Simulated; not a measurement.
# SiGe4O8, PBE: a self-consistent calculation at fixed positions

Program: an electronic-structure code (development build), plane waves with its own PAW datasets. The cell is a slab in vacuum. It was generated, and needn't be a real material.

## Input

Lengths are in Å, energies in eV and positions fractional. Keys for the starting density, mixing and convergence are left out.

```yaml
crystal:
  lattice:
    - [8.945843, 0.0, 0.0]
    - [2.447047, -7.236983, 0.0]
    - [0.0, 0.0, 14.26226]
  atoms:
    - { symbol: Si, position: [0.915085, 0.844275, 0.12915] }
    - { symbol: Ge, position: [0.576154, 0.745735, 0.085315] }
    - { symbol: Ge, position: [0.349667, 0.136351, 0.015244] }
    - { symbol: Ge, position: [0.674541, 0.2694, 0.067295] }
    - { symbol: Ge, position: [0.256262, 0.605362, 0.033475] }
    - { symbol: O, position: [0.74547, 0.834881, 0.054003] }
    - { symbol: O, position: [0.182691, 0.049303, 0.048818] }
    - { symbol: O, position: [0.439247, 0.018768, 0.140669] }
    - { symbol: O, position: [0.378567, 0.690944, 0.120843] }
    - { symbol: O, position: [0.866686, 0.10105, 0.078028] }
    - { symbol: O, position: [0.058676, 0.780997, 0.023659] }
    - { symbol: O, position: [0.679856, 0.497292, 0.023174] }
    - { symbol: O, position: [0.24939, 0.380527, 0.075525] }
kpoints:
  mp_grid: { grid: [2, 3, 1], shift: [0.5, 0.5, 0.0] }
magnetization:
  spin_polarized: false
scf:
  occupations: { method: fermi_dirac, width: 0.0402 }
  lower_state_search: "off"
hamiltonian:
  pseudopotentials: { kind: paw }
  xc: pbe
basis:
  ecutwfc: 420
```

## Result

- Free energy: -22341.7799 eV per cell, -1718.5985 eV per atom (its zero depends on the PAW datasets)
- Energy extrapolated to zero smearing: -22341.7533 eV per cell
- Valence electrons: 108
- k-points at the start of the run: 3
- Spin: not polarised

Electrons near each atom are the smooth valence density's integral over a sphere (radii in Å: Si 1.40, Ge 1.40, O 0.95). The spheres may overlap, only waves up to 11 Å⁻¹ are summed, and the values aren't ionic charges.

| Atom | Electrons |
|---|---|
| Si 1 | 3.40 |
| Ge 2 | 12.93 |
| Ge 3 | 13.10 |
| Ge 4 | 13.21 |
| Ge 5 | 13.42 |
| O 6 | 5.59 |
| O 7 | 5.37 |
| O 8 | 5.39 |
| O 9 | 5.53 |
| O 10 | 5.58 |
| O 11 | 5.58 |
| O 12 | 5.56 |
| O 13 | 5.57 |

Long-wave Fourier components of the smooth valence density, as its integral over the cell times exp(-iG·r), in electrons:

| h k l | d, Å | Re | Im |
|---|---|---|---|
| 0 0 1 | 14.262 | 95.3 | -39.2 |
| 1 0 0 | 8.475 | -23.1 | -8.46 |
| 1 0 1 | 7.285 | -18.3 | 2.87 |
| 1 0 -1 | 7.285 | -19.5 | -19.5 |
| 0 1 0 | 7.237 | 6.17 | 6.71 |
| 0 0 2 | 7.131 | 64.3 | -62.4 |
| 1 1 0 | 6.656 | 4.47 | 2.62 |
| 0 1 1 | 6.454 | 9.11 | 0.07 |
| 0 1 -1 | 6.454 | -1.40 | 8.68 |
| 1 1 1 | 6.032 | 3.36 | 1.17 |
| 1 1 -1 | 6.032 | 5.74 | 5.33 |
| 1 0 2 | 5.456 | -7.13 | 8.50 |
| 1 0 -2 | 5.456 | -10.4 | -25.1 |
| 0 1 2 | 5.080 | 5.92 | -5.56 |

This state isn't known to be the ground state.
